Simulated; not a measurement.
# F6Rh2, PBE with spin-orbit coupling: a self-consistent calculation at fixed positions

Program: an electronic-structure code (development build), plane waves with its own PAW datasets. The cell is strained, with displaced atoms. It was generated, and needn't be a real material.

## Input

Lengths are in Å, energies in eV and positions fractional. Keys for the starting density, mixing and convergence are left out.

```yaml
crystal:
  lattice:
    - [2.010626, -1.644105, -3.994848]
    - [0.009355, 2.703216, -3.94123]
    - [3.154631, 1.83916, 4.115084]
  atoms:
    - { symbol: F, position: [0.961954, 0.589565, 0.801916] }
    - { symbol: F, position: [0.248809, 0.884625, 0.747498] }
    - { symbol: F, position: [0.545467, 0.262923, 0.746268] }
    - { symbol: F, position: [0.144843, 0.383704, 0.242988] }
    - { symbol: F, position: [0.750004, 0.059733, 0.259318] }
    - { symbol: F, position: [0.44593, 0.783416, 0.252792] }
    - { symbol: Rh, position: [0.970815, 0.972157, 0.995439], spin: 1, spin_axis: [0.5734, 0.33429, 0.74797] }
    - { symbol: Rh, position: [0.488808, 0.437832, 0.450034], spin: 1, spin_axis: [0.5734, 0.33429, 0.74797] }
kpoints:
  mp_grid: { grid: [5, 5, 4], shift: [0.0, 0.5, 0.5] }
magnetization:
  noncollinear: true
  spin_orbit: true
scf:
  occupations: { method: fermi_dirac }
hamiltonian:
  pseudopotentials: { kind: paw_fr }
  xc: pbe
basis:
  ecutwfc: 420
```

## Result

- Free energy: -17648.8991 eV per cell, -2206.1124 eV per atom (its zero depends on the PAW datasets)
- Energy extrapolated to zero smearing: -17648.8477 eV per cell
- Valence electrons: 76
- k-points at the start of the run: 100
- Spin: spinor wavefunctions, with every site's spin moment under 0.01 μB

Electrons near each atom are the smooth valence density's integral over a sphere (radii in Å: F 0.96, Rh 1.40). The spheres may overlap, only waves up to 11 Å⁻¹ are summed, and the values aren't ionic charges.

| Atom | Electrons |
|---|---|
| F 1 | 6.88 |
| F 2 | 6.64 |
| F 3 | 6.71 |
| F 4 | 7.18 |
| F 5 | 6.78 |
| F 6 | 6.68 |
| Rh 7 | 17.09 |
| Rh 8 | 17.86 |

Long-wave Fourier components of the smooth valence density, as the integral over the cell of the density times exp(-iG·r), in electrons:

| h k l | d, Å | Re | Im |
|---|---|---|---|
| 0 0 1 | 4.628 | 2.24 | -3.96 |
| 0 1 0 | 4.029 | 2.17 | -1.65 |
| 1 1 -1 | 4.001 | -0.65 | -1.13 |
| 1 0 0 | 3.845 | -2.10 | -2.27 |
| 1 0 -1 | 3.701 | 23.7 | -2.85 |
| 1 1 0 | 3.482 | 19.0 | 12.8 |
| 0 1 -1 | 3.473 | 22.2 | 6.57 |
| 0 1 1 | 2.735 | 13.9 | 6.40 |
| 1 1 -2 | 2.713 | 21.0 | 0.88 |
| 1 0 1 | 2.535 | 20.9 | 6.74 |
| 1 0 -2 | 2.413 | 5.22 | 6.18 |
| 1 2 -1 | 2.389 | 3.93 | 7.47 |
| 1 -1 0 | 2.384 | 5.53 | -1.08 |
| 2 1 -1 | 2.375 | -1.95 | 8.29 |

This state isn't known to be the ground state.
